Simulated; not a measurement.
# KCd4P3Zn, r2SCAN: a self-consistent calculation at fixed positions

Program: an electronic-structure code (development build), plane waves with its own PAW datasets. The cell is a crystal's, with a point defect. It was generated, and needn't be a real material.

## Input

Lengths are in Å, energies in eV and positions fractional. Keys for the starting density, mixing and convergence are left out.

```yaml
crystal:
  lattice:
    - [4.37916, 0.037365, -0.021569]
    - [-2.157221, 3.76289, -0.008922]
    - [-2.237227, 1.180197, 11.957591]
  atoms:
    - { symbol: K, position: [0.482045, 0.461666, 0.528701] }
    - { symbol: Cd, position: [0.047846, 0.95935, 0.246992] }
    - { symbol: Cd, position: [0.873457, 0.030082, 0.73628] }
    - { symbol: Cd, position: [0.348568, 0.755783, 0.900278] }
    - { symbol: Cd, position: [0.717691, 0.317947, 0.104219] }
    - { symbol: P, position: [0.266417, 0.761362, 0.673834] }
    - { symbol: P, position: [0.803982, 0.274799, 0.323499] }
    - { symbol: P, position: [0.057159, 0.009994, 0.003505] }
    - { symbol: Zn, position: [0.532955, 0.382331, 0.870432] }
kpoints:
  mp_grid: { grid: [5, 5, 2], shift: [0.5, 0.5, 0.5] }
magnetization:
  spin_polarized: false
scf:
  occupations: { method: fermi_dirac, width: 0.0138 }
  lower_state_search: "off"
hamiltonian:
  pseudopotentials: { kind: paw }
  xc: r2scan
basis:
  ecutwfc: 500
```

## Result

- Free energy: -40216.8231 eV per cell, -4468.5359 eV per atom (its zero depends on the PAW datasets)
- Energy extrapolated to zero smearing: -40216.8226 eV per cell
- Valence electrons: 116
- k-points at the start of the run: 25
- Spin: not polarised

Electrons near each atom are the smooth valence density's integral over a sphere (radii in Å: K 1.40, Cd 1.40, P 1.39, Zn 1.40). The spheres may overlap, only waves up to 11 Å⁻¹ are summed, and the values aren't ionic charges.

| Atom | Electrons |
|---|---|
| K 1 | 7.88 |
| Cd 2 | 18.77 |
| Cd 3 | 18.85 |
| Cd 4 | 19.03 |
| Cd 5 | 18.77 |
| P 6 | 4.53 |
| P 7 | 4.40 |
| P 8 | 4.48 |
| Zn 9 | 11.67 |

Long-wave Fourier components of the smooth valence density, as its integral over the cell times exp(-iG·r), in electrons:

| h k l | d, Å | Re | Im |
|---|---|---|---|
| 0 0 1 | 11.953 | 29.8 | 9.32 |
| 0 0 2 | 5.976 | -19.7 | 3.95 |
| 0 0 3 | 3.984 | -11.7 | 10.4 |
| 1 0 0 | 3.791 | 1.23 | 9.11 |
| 0 1 0 | 3.764 | 13.6 | -5.58 |
| 1 0 -1 | 3.744 | -12.8 | 18.1 |
| 1 -1 -1 | 3.742 | 7.29 | -7.57 |
| 0 1 1 | 3.692 | -12.3 | -2.81 |
| 1 -1 0 | 3.679 | 4.95 | -4.51 |
| 0 1 -1 | 3.497 | 7.79 | -0.25 |
| 1 0 1 | 3.495 | -4.64 | -13.5 |
| 1 -1 -2 | 3.473 | -9.90 | -6.50 |
| 1 0 -2 | 3.389 | -50.8 | 6.17 |
| 0 1 2 | 3.331 | -48.9 | -2.77 |

This state isn't known to be the ground state.
